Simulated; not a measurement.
# O4Gd2Na2, PBE +U: a self-consistent calculation at fixed positions

Program: an electronic-structure code (development build), plane waves with its own PAW datasets. The cell is strained, with displaced atoms. It was generated, and needn't be a real material.

## Input

Lengths are in Å, energies in eV and positions fractional. Keys for the starting density, mixing and convergence are left out.

```yaml
crystal:
  lattice:
    - [0.038281, 4.70329, 0.004489]
    - [4.721272, 0.038281, 0.004609]
    - [2.374575, 2.36572, -5.238617]
  atoms:
    - { symbol: O, position: [0.212983, 0.211408, 0.56865] }
    - { symbol: O, position: [0.973216, 0.458591, 0.050016] }
    - { symbol: O, position: [0.531094, 0.0314, 0.946844] }
    - { symbol: O, position: [0.797914, 0.786096, 0.437766] }
    - { symbol: Gd, position: [0.998314, 0.993796, 0.010685] }
    - { symbol: Gd, position: [0.755037, 0.254486, 0.495192] }
    - { symbol: Na, position: [0.511656, 0.498891, 0.008368] }
    - { symbol: Na, position: [0.248278, 0.749351, 0.506106] }
kpoints:
  mp_grid: { grid: [4, 4, 4], shift: [0.0, 0.0, 0.0] }
magnetization:
  spin_polarized: true
scf:
  occupations: { method: fermi_dirac }
hamiltonian:
  pseudopotentials: { kind: paw }
  xc: pbe
  hubbard:
    projectors: all-electron-ortho-atomic
    sites:
      - { species: Gd, l: f, u_eff: 6.93 }
      - { species: O, l: p, u_eff: 3.88 }
basis:
  ecutwfc: 420
```

## Result

- Free energy: -23912.2147 eV per cell, -2989.0268 eV per atom (its zero depends on the PAW datasets)
- Energy extrapolated to zero smearing: -23912.2147 eV per cell
- Valence electrons: 78
- k-points at the start of the run: 36
- Spin: collinear
- Total spin moment of the cell: about 0.0 μB

Electrons near each atom are the smooth valence density's integral over a sphere (radii in Å: O 0.95, Gd 1.40, Na 1.40). The spheres may overlap, only waves up to 11 Å⁻¹ are summed, and the values aren't ionic charges. The spin moments are the program's own, from other spheres that don't overlap.

| Atom | Electrons | Spin moment, μB |
|---|---|---|
| O 1 | 5.73 | -0.01 |
| O 2 | 5.73 | 0.01 |
| O 3 | 5.72 | 0.01 |
| O 4 | 5.74 | -0.01 |
| Gd 5 | 15.77 | -6.83 |
| Gd 6 | 15.70 | 6.87 |
| Na 7 | 8.44 | 0.00 |
| Na 8 | 8.43 | 0.00 |

Long-wave Fourier components of the smooth valence density, as its integral over the cell times exp(-iG·r), in electrons:

| h k l | d, Å | Re | Im |
|---|---|---|---|
| 0 0 1 | 5.243 | 0.36 | -1.18 |
| 0 1 0 | 4.308 | 7.92 | -7.69 |
| 0 1 1 | 4.302 | 7.28 | 6.65 |
| 1 0 0 | 4.294 | 9.11 | 8.22 |
| 1 0 1 | 4.288 | 7.45 | -7.08 |
| 1 1 1 | 3.359 | -0.05 | -1.26 |
| 1 -1 0 | 3.305 | -0.02 | -0.87 |
| 1 1 0 | 2.832 | 16.8 | -0.37 |
| 1 1 2 | 2.825 | 15.6 | -2.10 |
| 0 1 -1 | 2.812 | -1.10 | -0.83 |
| 1 0 -1 | 2.808 | -3.11 | 1.99 |
| 0 1 2 | 2.807 | -1.01 | 0.16 |
| 1 0 2 | 2.803 | -2.03 | -0.40 |
| 1 -1 1 | 2.796 | 16.0 | -0.94 |

This state isn't known to be the ground state.
